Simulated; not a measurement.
# Sn, PBE: a self-consistent calculation at fixed positions

Program: an electronic-structure code (development build), plane waves with its own PAW datasets. The system is an isolated atom, molecule or cluster in a periodic box.

## Input

Lengths are in Å, energies in eV and positions fractional. Keys for the starting density, mixing and convergence are left out.

```yaml
crystal:
  lattice:
    - [8.726049, 0.0, 0.0]
    - [0.0, 8.886534, 0.0]
    - [0.0, 0.0, 8.674155]
  atoms:
    - { symbol: Sn, position: [0.5, 0.5, 0.5], spin: 2.0 }
kpoints:
  mp_grid: { grid: [1, 1, 1], shift: [0.0, 0.0, 0.0] }
magnetization:
  spin_polarized: true
scf:
  occupations: { method: fermi_dirac }
hamiltonian:
  pseudopotentials: { kind: paw }
  xc: pbe
basis:
  ecutwfc: 420
```

## Result

- Free energy: -6021.1943 eV per cell, -6021.1943 eV per atom (its zero depends on the PAW datasets)
- Energy extrapolated to zero smearing: -6021.0989 eV per cell
- Valence electrons: 14
- k-points at the start of the run: 1
- Spin: collinear
- Total spin moment of the cell: about 2.0 μB

Electrons near each atom are the smooth valence density's integral over a sphere (radii in Å: Sn 1.40). The spheres may overlap, only waves up to 11 Å⁻¹ are summed, and the values aren't ionic charges. The spin moments are the program's own, from other spheres that don't overlap.

| Atom | Electrons | Spin moment, μB |
|---|---|---|
| Sn 1 | 11.97 | 1.99 |

Long-wave Fourier components of the smooth valence density, as its integral over the cell times exp(-iG·r), in electrons:

| h k l | d, Å | Re | Im |
|---|---|---|---|
| 0 1 0 | 8.886 | -12.9 | 0.00 |
| 1 0 0 | 8.726 | -12.9 | 0.00 |
| 0 0 1 | 8.674 | -12.9 | 0.00 |
| 1 1 0 | 6.226 | 12.0 | 0.00 |
| 1 -1 0 | 6.226 | 12.0 | 0.00 |
| 0 1 1 | 6.207 | 11.9 | 0.00 |
| 0 1 -1 | 6.207 | 11.9 | 0.00 |
| 1 0 1 | 6.152 | 11.9 | 0.00 |
| 1 0 -1 | 6.152 | 11.9 | 0.00 |
| 1 1 1 | 5.058 | -11.1 | 0.00 |
| 1 1 -1 | 5.058 | -11.1 | 0.00 |
| 1 -1 1 | 5.058 | -11.1 | 0.00 |
| 1 -1 -1 | 5.058 | -11.1 | 0.00 |
| 0 2 0 | 4.443 | 10.5 | 0.00 |

This state isn't known to be the ground state.
